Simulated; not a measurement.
# Si2Tm2Cu2, r2SCAN: a self-consistent calculation at fixed positions

Program: an electronic-structure code (development build), plane waves with its own PAW datasets. The cell matches entry 1542220 of the Crystallography Open Database, at 0.979 times its volume per atom.

## Input

Lengths are in Å, energies in eV and positions fractional. Keys for the starting density, mixing and convergence are left out.

```yaml
crystal:
  lattice:
    - [4.10411234, 0.0, 0.0]
    - [-2.05205617, 3.55426652, 0.0]
    - [0.0, 0.0, 7.12014845]
  atoms:
    - { symbol: Si, position: [0.3333, 0.6667, 0.75] }
    - { symbol: Si, position: [0.6666, 0.3333, 0.25] }
    - { symbol: Tm, position: [0.0, 0.0, 0.0] }
    - { symbol: Tm, position: [0.0, 0.0, 0.5] }
    - { symbol: Cu, position: [0.3333, 0.6667, 0.25] }
    - { symbol: Cu, position: [0.6666, 0.3333, 0.75] }
kpoints:
  mp_grid: { grid: [5, 5, 3], shift: [0.0, 0.0, 0.5] }
magnetization:
  spin_polarized: true
scf:
  occupations: { method: fermi_dirac }
hamiltonian:
  pseudopotentials: { kind: paw }
  xc: r2scan
basis:
  ecutwfc: 500
```

## Result

- Free energy: -40390.2133 eV per cell, -6731.7022 eV per atom (its zero depends on the PAW datasets)
- Energy extrapolated to zero smearing: -40390.1342 eV per cell
- Valence electrons: 92
- k-points at the start of the run: 38 (the crystal's symmetry wasn't imposed)
- Spin: collinear
- Total spin moment of the cell: about 3.5 μB

Electrons near each atom are the smooth valence density's integral over a sphere (radii in Å: Si 1.40, Tm 1.40, Cu 1.40). The spheres may overlap, only waves up to 11 Å⁻¹ are summed, and the values aren't ionic charges. The spin moments are the program's own, from other spheres that don't overlap.

| Atom | Electrons | Spin moment, μB |
|---|---|---|
| Si 1 | 3.57 | 0.00 |
| Si 2 | 3.57 | 0.00 |
| Tm 3 | 20.82 | 1.72 |
| Tm 4 | 20.82 | 1.72 |
| Cu 5 | 18.88 | 0.01 |
| Cu 6 | 18.88 | 0.01 |

Long-wave Fourier components of the smooth valence density, as its integral over the cell times exp(-iG·r), in electrons:

| h k l | d, Å | Re | Im |
|---|---|---|---|
| 0 0 2 | 3.560 | -0.31 | 0.00 |
| 0 1 0 | 3.554 | 16.9 | 0.00 |
| 1 0 0 | 3.554 | 16.9 | -0.01 |
| 1 -1 0 | 3.554 | 16.9 | -0.01 |
| 0 1 1 | 3.180 | 23.6 | 0.00 |
| 0 1 -1 | 3.180 | -23.6 | 0.00 |
| 1 0 1 | 3.180 | -23.6 | -0.01 |
| 1 0 -1 | 3.180 | 23.6 | 0.01 |
| 1 -1 1 | 3.180 | 23.6 | 0.01 |
| 1 -1 -1 | 3.180 | -23.6 | -0.01 |
| 0 1 2 | 2.515 | 41.8 | 0.00 |
| 0 1 -2 | 2.515 | 41.8 | 0.00 |
| 1 0 2 | 2.515 | 41.8 | 0.00 |
| 1 0 -2 | 2.515 | 41.8 | 0.00 |

This state isn't known to be the ground state. An open f shell has many self-consistent states, and a run often ends in a higher one.
